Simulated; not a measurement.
# Ru2LiO6Ag3Ir, PBE: a self-consistent calculation at fixed positions

Program: an electronic-structure code (development build), plane waves with its own PAW datasets. The cell is a crystal's, with a point defect. It was generated, and needn't be a real material.

## Input

Lengths are in Å, energies in eV and positions fractional. Keys for the starting density, mixing and convergence are left out.

```yaml
crystal:
  lattice:
    - [2.726648, 4.56958, 0.002136]
    - [2.658835, -4.530359, 0.042072]
    - [1.768717, 0.041037, -6.76216]
  atoms:
    - { symbol: Ru, position: [0.334598, 0.665387, 0.995665] }
    - { symbol: Ru, position: [0.664251, 0.32944, 0.999493] }
    - { symbol: Li, position: [0.991391, 0.994142, 0.999869] }
    - { symbol: O, position: [0.384377, 0.388688, 0.849425] }
    - { symbol: O, position: [0.61373, 0.60993, 0.150982] }
    - { symbol: O, position: [0.727421, 0.071242, 0.833473] }
    - { symbol: O, position: [0.926062, 0.278645, 0.164461] }
    - { symbol: O, position: [0.281811, 0.923401, 0.164759] }
    - { symbol: O, position: [0.078807, 0.729315, 0.83206] }
    - { symbol: Ag, position: [0.838368, 0.183673, 0.500864] }
    - { symbol: Ag, position: [0.17678, 0.826173, 0.495701] }
    - { symbol: Ag, position: [0.504633, 0.498287, 0.505945] }
    - { symbol: Ir, position: [0.713173, 0.694937, 0.748418] }
kpoints:
  mp_grid: { grid: [4, 4, 3], shift: [0.5, 0.0, 0.5] }
magnetization:
  spin_polarized: false
scf:
  occupations: { method: fermi_dirac }
  lower_state_search: "off"
hamiltonian:
  pseudopotentials: { kind: paw }
  xc: pbe
basis:
  ecutwfc: 420
```

## Result

- Free energy: -50060.6850 eV per cell, -3850.8219 eV per atom (its zero depends on the PAW datasets)
- Energy extrapolated to zero smearing: -50060.5439 eV per cell
- Valence electrons: 145
- k-points at the start of the run: 24
- Spin: not polarised

Electrons near each atom are the smooth valence density's integral over a sphere (radii in Å: Ru 1.40, Li 1.40, O 0.95, Ag 1.40, Ir 1.40). The spheres may overlap, only waves up to 11 Å⁻¹ are summed, and the values aren't ionic charges.

| Atom | Electrons |
|---|---|
| Ru 1 | 15.65 |
| Ru 2 | 15.65 |
| Li 3 | 3.41 |
| O 4 | 6.00 |
| O 5 | 5.61 |
| O 6 | 5.67 |
| O 7 | 5.57 |
| O 8 | 5.59 |
| O 9 | 5.67 |
| Ag 10 | 18.02 |
| Ag 11 | 18.06 |
| Ag 12 | 18.32 |
| Ir 13 | 17.38 |

Long-wave Fourier components of the smooth valence density, as its integral over the cell times exp(-iG·r), in electrons:

| h k l | d, Å | Re | Im |
|---|---|---|---|
| 0 0 1 | 6.776 | -3.09 | 15.7 |
| 1 0 0 | 4.552 | -14.2 | 12.6 |
| 1 -1 0 | 4.550 | -1.41 | -1.38 |
| 0 1 0 | 4.505 | -16.8 | 11.9 |
| 1 0 1 | 4.230 | -22.0 | -3.47 |
| 0 1 1 | 4.171 | -19.3 | -4.56 |
| 1 -1 1 | 3.792 | -6.56 | 13.2 |
| 1 -1 -1 | 3.762 | -7.70 | -11.8 |
| 1 0 -1 | 3.447 | 1.04 | 3.28 |
| 0 1 -1 | 3.438 | 2.49 | 4.63 |
| 0 0 2 | 3.388 | 40.7 | -0.42 |
| 1 0 2 | 3.056 | -4.14 | -8.63 |
| 0 1 2 | 3.026 | -6.58 | -8.73 |
| 1 -1 2 | 2.729 | -15.2 | -0.47 |

This state isn't known to be the ground state.
